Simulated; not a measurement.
# Te6Rb2Hf2Ag2, RPBE with spin-orbit coupling: a self-consistent calculation at fixed positions

Program: an electronic-structure code (development build), plane waves with its own PAW datasets. The cell is strained, with displaced atoms. It was generated, and needn't be a real material.

## Input

Lengths are in Å, energies in eV and positions fractional. Keys for the starting density, mixing and convergence are left out.

```yaml
crystal:
  lattice:
    - [8.723423, -0.113856, 0.087544]
    - [-0.053361, 4.10408, -0.048331]
    - [-3.760938, -0.065568, 10.00916]
  atoms:
    - { symbol: Te, position: [0.101482, 0.746858, 0.859219] }
    - { symbol: Te, position: [0.905933, 0.264347, 0.134498] }
    - { symbol: Rb, position: [0.746941, 0.235902, 0.707131] }
    - { symbol: Rb, position: [0.255176, 0.768011, 0.289527] }
    - { symbol: Te, position: [0.449094, 0.252917, 0.127157] }
    - { symbol: Te, position: [0.558423, 0.731203, 0.886896] }
    - { symbol: Hf, position: [0.714506, 0.717353, 0.169292] }
    - { symbol: Hf, position: [0.319968, 0.234383, 0.835747] }
    - { symbol: Te, position: [0.735064, 0.730372, 0.431074] }
    - { symbol: Te, position: [0.259278, 0.21145, 0.543148] }
    - { symbol: Ag, position: [0.072273, 0.780071, 0.603342] }
    - { symbol: Ag, position: [0.911278, 0.241141, 0.386343] }
kpoints:
  mp_grid: { grid: [3, 5, 2], shift: [0.5, 0.0, 0.5] }
magnetization:
  noncollinear: true
  spin_orbit: true
scf:
  occupations: { method: cold, width: 0.296 }
hamiltonian:
  pseudopotentials: { kind: paw_fr }
  xc: rpbe
basis:
  ecutwfc: 420
```

## Result

- Free energy: -95212.6275 eV per cell, -7934.3856 eV per atom (its zero depends on the PAW datasets)
- Energy extrapolated to zero smearing: -95212.6325 eV per cell
- Valence electrons: 204
- k-points at the start of the run: 15
- Spin: spinor wavefunctions, with every site's spin moment under 0.01 μB

Electrons near each atom are the smooth valence density's integral over a sphere (radii in Å: Te 1.40, Rb 1.40, Hf 1.40, Ag 1.40). The spheres may overlap, only waves up to 11 Å⁻¹ are summed, and the values aren't ionic charges.

| Atom | Electrons |
|---|---|
| Te 1 | 14.26 |
| Te 2 | 14.33 |
| Rb 3 | 7.49 |
| Rb 4 | 7.51 |
| Te 5 | 14.24 |
| Te 6 | 14.32 |
| Hf 7 | 23.99 |
| Hf 8 | 23.85 |
| Te 9 | 14.29 |
| Te 10 | 14.23 |
| Ag 11 | 18.15 |
| Ag 12 | 18.20 |

Long-wave Fourier components of the smooth valence density, as its integral over the cell times exp(-iG·r), in electrons:

| h k l | d, Å | Re | Im |
|---|---|---|---|
| 0 0 1 | 10.044 | 5.67 | -4.26 |
| 1 0 0 | 8.194 | 9.13 | 3.32 |
| 1 0 -1 | 7.790 | -85.6 | 3.55 |
| 1 0 1 | 5.494 | 16.4 | -2.00 |
| 1 0 -2 | 5.138 | -9.44 | 1.43 |
| 0 0 2 | 5.022 | -9.66 | 3.73 |
| 2 0 -1 | 4.350 | -6.05 | -3.67 |
| 0 1 0 | 4.102 | 1.11 | -0.33 |
| 2 0 0 | 4.097 | -24.1 | 6.66 |
| 2 0 -2 | 3.895 | 18.5 | -2.22 |
| 0 1 -1 | 3.829 | -8.39 | -7.68 |
| 0 1 1 | 3.768 | -6.33 | 7.07 |
| 1 0 2 | 3.748 | 20.8 | -7.99 |
| 1 -1 0 | 3.717 | 32.0 | -15.5 |

This state isn't known to be the ground state.
